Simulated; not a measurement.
# GeAg2LiBe2S2, r2SCAN: a self-consistent calculation at fixed positions

Program: an electronic-structure code (development build), plane waves with its own PAW datasets. The cell is a stack of two films. It was generated, and needn't be a real material.

## Input

Lengths are in Å, energies in eV and positions fractional. Keys for the starting density, mixing and convergence are left out.

```yaml
crystal:
  lattice:
    - [4.016319, 0.021411, -0.003315]
    - [1.989617, -3.443398, -0.000135]
    - [-0.0081, -0.004294, 9.892227]
  atoms:
    - { symbol: Ge, position: [0.568887, 0.169382, 0.183158] }
    - { symbol: Ag, position: [0.87167, 0.516291, 0.304466] }
    - { symbol: Ag, position: [0.262124, 0.830035, 0.065457] }
    - { symbol: Li, position: [0.234141, 0.826854, 0.427509] }
    - { symbol: Be, position: [0.695788, 0.747599, 0.610522] }
    - { symbol: Be, position: [0.044356, 0.107875, 0.836777] }
    - { symbol: S, position: [0.997396, 0.124767, 0.663396] }
    - { symbol: S, position: [0.356389, 0.437105, 0.896706] }
kpoints:
  mp_grid: { grid: [5, 5, 2], shift: [0.5, 0.5, 0.5] }
magnetization:
  spin_polarized: false
scf:
  occupations: { method: fermi_dirac, width: 0.1384 }
  lower_state_search: "off"
hamiltonian:
  pseudopotentials: { kind: paw }
  xc: r2scan
basis:
  ecutwfc: 500
```

## Result

- Free energy: -21713.4408 eV per cell, -2714.1801 eV per atom (its zero depends on the PAW datasets)
- Energy extrapolated to zero smearing: -21713.3834 eV per cell
- Valence electrons: 71
- k-points at the start of the run: 25
- Spin: not polarised

Electrons near each atom are the smooth valence density's integral over a sphere (radii in Å: Ge 1.40, Ag 1.40, Li 1.40, Be 1.31, S 1.32). The spheres may overlap, only waves up to 11 Å⁻¹ are summed, and the values aren't ionic charges.

| Atom | Electrons |
|---|---|
| Ge 1 | 13.02 |
| Ag 2 | 18.22 |
| Ag 3 | 18.43 |
| Li 4 | 2.74 |
| Be 5 | 1.45 |
| Be 6 | 2.48 |
| S 7 | 5.59 |
| S 8 | 5.51 |

Long-wave Fourier components of the smooth valence density, as its integral over the cell times exp(-iG·r), in electrons:

| h k l | d, Å | Re | Im |
|---|---|---|---|
| 0 0 1 | 9.892 | 14.7 | -27.2 |
| 0 0 2 | 4.946 | -9.25 | -8.21 |
| 1 0 0 | 3.488 | 1.03 | -3.44 |
| 1 1 0 | 3.456 | 5.05 | -6.84 |
| 0 1 0 | 3.454 | -1.32 | 2.84 |
| 0 0 3 | 3.297 | 7.29 | -1.13 |
| 1 0 -1 | 3.292 | -18.7 | -16.5 |
| 1 0 1 | 3.288 | -2.45 | -12.6 |
| 1 1 -1 | 3.264 | 13.5 | -3.17 |
| 0 1 1 | 3.262 | 9.77 | 10.3 |
| 1 1 1 | 3.262 | 10.3 | 11.7 |
| 0 1 -1 | 3.260 | 7.29 | -0.99 |
| 1 0 -2 | 2.853 | 4.62 | -28.3 |
| 1 0 2 | 2.848 | -11.0 | -9.64 |

This state isn't known to be the ground state.
